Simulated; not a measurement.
# RbAlF4, a composed functional: a self-consistent calculation at fixed positions

Program: an electronic-structure code (development build), plane waves with its own PAW datasets. The cell is strained, with displaced atoms. It was generated, and needn't be a real material.

## Input

Lengths are in Å, energies in eV and positions fractional. Keys for the starting density, mixing and convergence are left out.

```yaml
crystal:
  lattice:
    - [3.656682, 0.065666, -0.021506]
    - [0.065666, 3.612882, 0.00114]
    - [-0.037068, 0.001966, 6.365732]
  atoms:
    - { symbol: Rb, position: [0.512058, 0.496052, 0.50091] }
    - { symbol: Al, position: [0.99195, 0.006149, 0.991971] }
    - { symbol: F, position: [0.510829, 0.011827, 0.998695] }
    - { symbol: F, position: [0.012779, 0.489791, 0.004147] }
    - { symbol: F, position: [0.010229, 0.997546, 0.281632] }
    - { symbol: F, position: [0.99513, 0.016113, 0.707545] }
kpoints:
  mp_grid: { grid: [5, 5, 3], shift: [0.5, 0.0, 0.0] }
magnetization:
  spin_polarized: false
scf:
  occupations: { method: fermi_dirac, width: 0.104 }
  lower_state_search: "off"
hamiltonian:
  pseudopotentials: { kind: paw }
  xc: { exchange: rpbe, correlation: lyp }
basis:
  ecutwfc: 420
```

## Result

- Free energy: -7069.5703 eV per cell, -1178.2617 eV per atom (its zero depends on the PAW datasets)
- Energy extrapolated to zero smearing: -7069.5703 eV per cell
- Valence electrons: 40
- k-points at the start of the run: 38
- Spin: not polarised

Electrons near each atom are the smooth valence density's integral over a sphere (radii in Å: Rb 1.40, Al 1.40, F 0.96). The spheres may overlap, only waves up to 11 Å⁻¹ are summed, and the values aren't ionic charges.

| Atom | Electrons |
|---|---|
| Rb 1 | 7.47 |
| Al 2 | 4.48 |
| F 3 | 6.83 |
| F 4 | 6.84 |
| F 5 | 6.77 |
| F 6 | 6.77 |

Long-wave Fourier components of the smooth valence density, as its integral over the cell times exp(-iG·r), in electrons:

| h k l | d, Å | Re | Im |
|---|---|---|---|
| 0 0 1 | 6.365 | 4.84 | -0.12 |
| 1 0 0 | 3.655 | 7.66 | 0.17 |
| 0 1 0 | 3.611 | 7.61 | -1.51 |
| 1 0 -1 | 3.186 | 2.87 | -0.05 |
| 0 0 2 | 3.183 | 6.09 | -0.90 |
| 1 0 1 | 3.154 | 1.71 | -0.62 |
| 0 1 1 | 3.142 | 2.90 | -0.51 |
| 0 1 -1 | 3.140 | 1.61 | -0.64 |
| 1 1 0 | 2.616 | 3.65 | 0.03 |
| 1 -1 0 | 2.523 | 3.34 | 0.67 |
| 1 1 -1 | 2.426 | -14.8 | 1.03 |
| 1 0 -2 | 2.414 | -11.7 | 1.21 |
| 1 1 1 | 2.413 | -14.5 | 1.07 |
| 0 1 2 | 2.389 | -11.6 | -0.59 |

This state isn't known to be the ground state.
